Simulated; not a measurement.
# Pb2Eu2Cl2, a composed functional: a self-consistent calculation at fixed positions

Program: an electronic-structure code (development build), plane waves with its own PAW datasets. The cell is a known structure type with other elements put in, then strained and with its atoms displaced. It was generated, and needn't be a real material.

## Input

Lengths are in Å, energies in eV and positions fractional. Keys for the starting density, mixing and convergence are left out.

```yaml
crystal:
  lattice:
    - [4.413546, 0.035454, -0.016985]
    - [0.035454, 4.385259, 0.020286]
    - [-0.029891, 0.035701, 7.855789]
  atoms:
    - { symbol: Pb, position: [0.248108, 0.24357, 0.198919], spin: 0.0 }
    - { symbol: Pb, position: [0.758132, 0.750318, 0.784543], spin: 0.0 }
    - { symbol: Eu, position: [0.749948, 0.251495, 0.997726], spin: 7.0 }
    - { symbol: Eu, position: [0.252739, 0.736648, 0.003334], spin: -7.0 }
    - { symbol: Cl, position: [0.243808, 0.252444, 0.643582], spin: 0.0 }
    - { symbol: Cl, position: [0.758734, 0.759527, 0.360408], spin: 0.0 }
kpoints:
  mp_grid: { grid: [2, 3, 1], shift: [0, 0, 0] }
magnetization:
  spin_polarized: true
scf:
  occupations: { method: fermi_dirac }
hamiltonian:
  pseudopotentials: { kind: paw }
  xc:
    exchange: pbe
    correlation: pbe
    exx: { coeff: 0.229, omega: 0.267 }
basis:
  ecutwfc: 420
```

## Result

The hybrid ran on the mesh above. Its free energy and density were then corrected to a 4×4×3 mesh, by adding the change that a PBE run showed between the two meshes.

- Free energy: -43511.3925 eV per cell, -7251.8987 eV per atom (its zero depends on the PAW datasets)
- Valence electrons: 76
- k-points at the start of the run: 4
- Spin: collinear
- Total spin moment of the cell: about -0.1 μB

Electrons near each atom are the smooth valence density's integral over a sphere (radii in Å: Pb 1.40, Eu 1.40, Cl 1.28). The spheres may overlap, only waves up to 11 Å⁻¹ are summed, and the values aren't ionic charges. The spin moments are the program's own, from other spheres that don't overlap.

| Atom | Electrons | Spin moment, μB |
|---|---|---|
| Pb 1 | 12.35 | 0.02 |
| Pb 2 | 12.23 | -0.04 |
| Eu 3 | 15.40 | 6.81 |
| Eu 4 | 15.41 | -6.81 |
| Cl 5 | 6.13 | -0.01 |
| Cl 6 | 6.13 | -0.01 |

Long-wave Fourier components of the smooth valence density, as its integral over the cell times exp(-iG·r), in electrons:

| h k l | d, Å | Re | Im |
|---|---|---|---|
| 0 0 1 | 7.855 | 29.3 | 0.32 |
| 1 0 0 | 4.413 | 0.90 | -0.05 |
| 0 1 0 | 4.385 | -0.54 | -0.08 |
| 0 0 2 | 3.928 | 6.10 | -1.76 |
| 1 0 -1 | 3.860 | 10.7 | -1.35 |
| 0 1 1 | 3.844 | -11.3 | -1.65 |
| 1 0 1 | 3.835 | -11.3 | -0.72 |
| 0 1 -1 | 3.814 | 9.01 | -0.49 |
| 1 1 0 | 3.136 | -2.82 | 0.93 |
| 1 -1 0 | 3.086 | 2.78 | 0.54 |
| 1 0 -2 | 2.945 | 14.4 | -0.79 |
| 0 1 2 | 2.939 | -14.8 | -0.56 |
| 1 0 2 | 2.923 | -15.5 | -0.44 |
| 1 1 1 | 2.913 | 18.8 | -0.03 |

This state isn't known to be the ground state.
